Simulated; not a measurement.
# PbCrO3, r2SCAN: a self-consistent calculation at fixed positions

Program: an electronic-structure code (development build), plane waves with its own PAW datasets. The cell is a known structure type with other elements put in, at an estimated volume. It was generated, and needn't be a real material.

## Input

Lengths are in Å, energies in eV and positions fractional. Keys for the starting density, mixing and convergence are left out.

```yaml
crystal:
  lattice:
    - [3.8112246, 0.0, 0.0]
    - [0.0, 3.8112246, 0.0]
    - [0.0, 0.0, 4.65959078]
  atoms:
    - { symbol: Pb, position: [0.0, 0.0, 0.0] }
    - { symbol: Cr, position: [0.5, 0.5, 0.5677] }
    - { symbol: O, position: [0.5, 0.5, 0.2087] }
    - { symbol: O, position: [0.5, 0.0, 0.6919] }
    - { symbol: O, position: [0.0, 0.5, 0.6919] }
kpoints:
  mp_grid: { grid: [5, 5, 4], shift: [0.0, 0.0, 0.0] }
magnetization:
  spin_polarized: false
scf:
  occupations: { method: fermi_dirac }
  lower_state_search: "off"
hamiltonian:
  pseudopotentials: { kind: paw }
  xc: r2scan
basis:
  ecutwfc: 500
```

## Result

- Free energy: -17009.1023 eV per cell, -3401.8205 eV per atom (its zero depends on the PAW datasets)
- Energy extrapolated to zero smearing: -17009.0155 eV per cell
- Valence electrons: 46
- k-points at the start of the run: 18
- Spin: not polarised

Electrons near each atom are the smooth valence density's integral over a sphere (radii in Å: Pb 1.40, Cr 1.40, O 0.95). The spheres may overlap, only waves up to 11 Å⁻¹ are summed, and the values aren't ionic charges.

| Atom | Electrons |
|---|---|
| Pb 1 | 11.90 |
| Cr 2 | 14.45 |
| O 3 | 5.67 |
| O 4 | 5.70 |
| O 5 | 5.70 |

Long-wave Fourier components of the smooth valence density, as the integral over the cell of the density times exp(-iG·r), in electrons:

| h k l | d, Å | Re | Im |
|---|---|---|---|
| 0 0 1 | 4.660 | -2.58 | 9.52 |
| 0 1 0 | 3.811 | -6.31 | 0.00 |
| 1 0 0 | 3.811 | -6.31 | 0.00 |
| 0 1 1 | 2.950 | 14.6 | 0.49 |
| 0 1 -1 | 2.950 | 14.6 | -0.49 |
| 1 0 1 | 2.950 | 14.6 | 0.49 |
| 1 0 -1 | 2.950 | 14.6 | -0.49 |
| 1 1 0 | 2.695 | 11.0 | 0.00 |
| 1 -1 0 | 2.695 | 11.0 | 0.00 |
| 1 1 1 | 2.333 | 2.06 | -7.28 |
| 1 1 -1 | 2.333 | 2.06 | 7.28 |
| 1 -1 1 | 2.333 | 2.06 | -7.28 |
| 1 -1 -1 | 2.333 | 2.06 | 7.28 |
| 0 0 2 | 2.330 | 1.99 | -12.5 |

This state isn't known to be the ground state. Spin polarisation was switched off, and a magnetic state may lie much lower.
